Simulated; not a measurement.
# Ge8Zr8S8, PBE: a self-consistent calculation at fixed positions

Program: an electronic-structure code (development build), plane waves with its own PAW datasets. The cell is strained, with displaced atoms. It was generated, and needn't be a real material.

## Input

Lengths are in Å, energies in eV and positions fractional. Keys for the starting density, mixing and convergence are left out.

```yaml
crystal:
  lattice:
    - [7.155259, 3.52536, 0.130569]
    - [-0.069228, 7.189175, 0.103076]
    - [0.087569, 0.114212, 8.099143]
  atoms:
    - { symbol: Ge, position: [0.967189, 0.992293, 0.967413] }
    - { symbol: Ge, position: [0.954972, 0.515796, 0.010467] }
    - { symbol: Ge, position: [0.466473, 0.270688, 0.038177] }
    - { symbol: Ge, position: [0.493989, 0.772411, 0.99853] }
    - { symbol: Ge, position: [0.259832, 0.136556, 0.986522] }
    - { symbol: Ge, position: [0.202587, 0.658482, 0.004006] }
    - { symbol: Ge, position: [0.720173, 0.38219, 0.025901] }
    - { symbol: Ge, position: [0.77752, 0.869562, 0.994397] }
    - { symbol: Zr, position: [0.961078, 0.266126, 0.255863] }
    - { symbol: Zr, position: [0.974797, 0.802045, 0.310108] }
    - { symbol: Zr, position: [0.473004, 0.011664, 0.281946] }
    - { symbol: Zr, position: [0.503327, 0.500468, 0.290567] }
    - { symbol: Zr, position: [0.272513, 0.330918, 0.723] }
    - { symbol: Zr, position: [0.248445, 0.884923, 0.703243] }
    - { symbol: Zr, position: [0.732912, 0.075815, 0.724887] }
    - { symbol: Zr, position: [0.73982, 0.605603, 0.707998] }
    - { symbol: S, position: [0.017774, 0.234732, 0.637246] }
    - { symbol: S, position: [0.988462, 0.747267, 0.641984] }
    - { symbol: S, position: [0.494818, 0.969859, 0.61385] }
    - { symbol: S, position: [0.489851, 0.524451, 0.651424] }
    - { symbol: S, position: [0.221849, 0.401021, 0.37522] }
    - { symbol: S, position: [0.243053, 0.905108, 0.372765] }
    - { symbol: S, position: [0.737207, 0.13824, 0.377778] }
    - { symbol: S, position: [0.739645, 0.625195, 0.404195] }
kpoints:
  mp_grid: { grid: [3, 3, 3], shift: [0.5, 0.0, 0.5] }
magnetization:
  spin_polarized: false
scf:
  occupations: { method: fermi_dirac }
  lower_state_search: "off"
hamiltonian:
  pseudopotentials: { kind: paw }
  xc: pbe
basis:
  ecutwfc: 420
```

## Result

- Free energy: -75066.6339 eV per cell, -3127.7764 eV per atom (its zero depends on the PAW datasets)
- Energy extrapolated to zero smearing: -75066.5100 eV per cell
- Valence electrons: 256
- k-points at the start of the run: 14
- Spin: not polarised

Electrons near each atom are the smooth valence density's integral over a sphere (radii in Å: Ge 1.40, Zr 1.40, S 1.32). The spheres may overlap, only waves up to 11 Å⁻¹ are summed, and the values aren't ionic charges.

| Atom | Electrons |
|---|---|
| Ge 1 | 13.62 |
| Ge 2 | 13.31 |
| Ge 3 | 13.32 |
| Ge 4 | 13.15 |
| Ge 5 | 13.35 |
| Ge 6 | 13.13 |
| Ge 7 | 13.38 |
| Ge 8 | 13.68 |
| Zr 9 | 10.18 |
| Zr 10 | 10.06 |
| Zr 11 | 10.16 |
| Zr 12 | 10.11 |
| Zr 13 | 10.13 |
| Zr 14 | 10.28 |
| Zr 15 | 10.24 |
| Zr 16 | 10.22 |
| S 17 | 5.51 |
| S 18 | 5.55 |
| S 19 | 5.70 |
| S 20 | 5.58 |
| S 21 | 5.40 |
| S 22 | 5.59 |
| S 23 | 5.63 |
| S 24 | 5.54 |

Long-wave Fourier components of the smooth valence density, as its integral over the cell times exp(-iG·r), in electrons:

| h k l | d, Å | Re | Im |
|---|---|---|---|
| 0 0 1 | 8.095 | 56.1 | -0.12 |
| 1 0 0 | 7.188 | -0.73 | 5.22 |
| 0 1 0 | 6.479 | 6.83 | 3.20 |
| 1 1 0 | 6.378 | -2.91 | 1.51 |
| 1 0 1 | 5.435 | 6.61 | 5.07 |
| 1 0 -1 | 5.316 | 0.01 | 0.41 |
| 0 1 1 | 5.098 | -7.23 | 5.77 |
| 1 1 1 | 5.098 | -0.77 | 0.81 |
| 0 1 -1 | 5.019 | 5.46 | -7.83 |
| 1 1 -1 | 4.926 | -1.92 | 10.5 |
| 0 0 2 | 4.048 | 29.8 | -3.88 |
| 1 -1 0 | 4.024 | 7.91 | -12.8 |
| 2 1 0 | 3.951 | 2.79 | 13.3 |
| 1 -1 1 | 3.607 | -2.92 | 2.33 |

This state isn't known to be the ground state.
